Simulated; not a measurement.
# FeBi, r2SCAN: a self-consistent calculation at fixed positions

Program: an electronic-structure code (development build), plane waves with its own PAW datasets. The cell is a known structure type with other elements put in, then strained and with its atoms displaced. It was generated, and needn't be a real material.

## Input

Lengths are in Å, energies in eV and positions fractional. Keys for the starting density, mixing and convergence are left out.

```yaml
crystal:
  lattice:
    - [3.551484, 0.00321, -0.00098]
    - [0.00321, 3.548189, 0.002089]
    - [-0.00098, 0.002089, 3.560413]
  atoms:
    - { symbol: Fe, position: [0.011184, 0.002045, 0.007221] }
    - { symbol: Bi, position: [0.535998, 0.507658, 0.486952] }
kpoints:
  mp_grid: { grid: [5, 5, 5], shift: [0.0, 0.5, 0.0] }
magnetization:
  spin_polarized: false
scf:
  occupations: { method: fermi_dirac }
  lower_state_search: "off"
hamiltonian:
  pseudopotentials: { kind: paw }
  xc: r2scan
basis:
  ecutwfc: 500
```

## Result

- Free energy: -16893.9577 eV per cell, -8446.9788 eV per atom (its zero depends on the PAW datasets)
- Energy extrapolated to zero smearing: -16893.8916 eV per cell
- Valence electrons: 31
- k-points at the start of the run: 63
- Spin: not polarised

Electrons near each atom are the smooth valence density's integral over a sphere (radii in Å: Fe 1.40, Bi 1.40). The spheres may overlap, only waves up to 11 Å⁻¹ are summed, and the values aren't ionic charges.

| Atom | Electrons |
|---|---|
| Fe 1 | 15.17 |
| Bi 2 | 12.79 |

Long-wave Fourier components of the smooth valence density, as its integral over the cell times exp(-iG·r), in electrons:

| h k l | d, Å | Re | Im |
|---|---|---|---|
| 0 0 1 | 3.560 | 3.22 | -1.34 |
| 1 0 0 | 3.551 | 3.41 | 1.22 |
| 0 1 0 | 3.548 | 3.22 | 0.29 |
| 1 0 -1 | 2.515 | 16.2 | -2.15 |
| 0 1 1 | 2.515 | 16.5 | -0.39 |
| 1 0 1 | 2.514 | 16.4 | -2.08 |
| 1 1 0 | 2.512 | 16.2 | -2.54 |
| 0 1 -1 | 2.512 | 16.4 | -0.47 |
| 1 -1 0 | 2.508 | 16.4 | -1.69 |
| 1 1 1 | 2.053 | 4.06 | -0.23 |
| 1 1 -1 | 2.052 | 4.33 | 1.27 |
| 1 -1 -1 | 2.051 | 4.20 | 1.08 |
| 1 -1 1 | 2.049 | 4.03 | -0.45 |
| 0 0 2 | 1.780 | 10.8 | -0.12 |

This state isn't known to be the ground state.
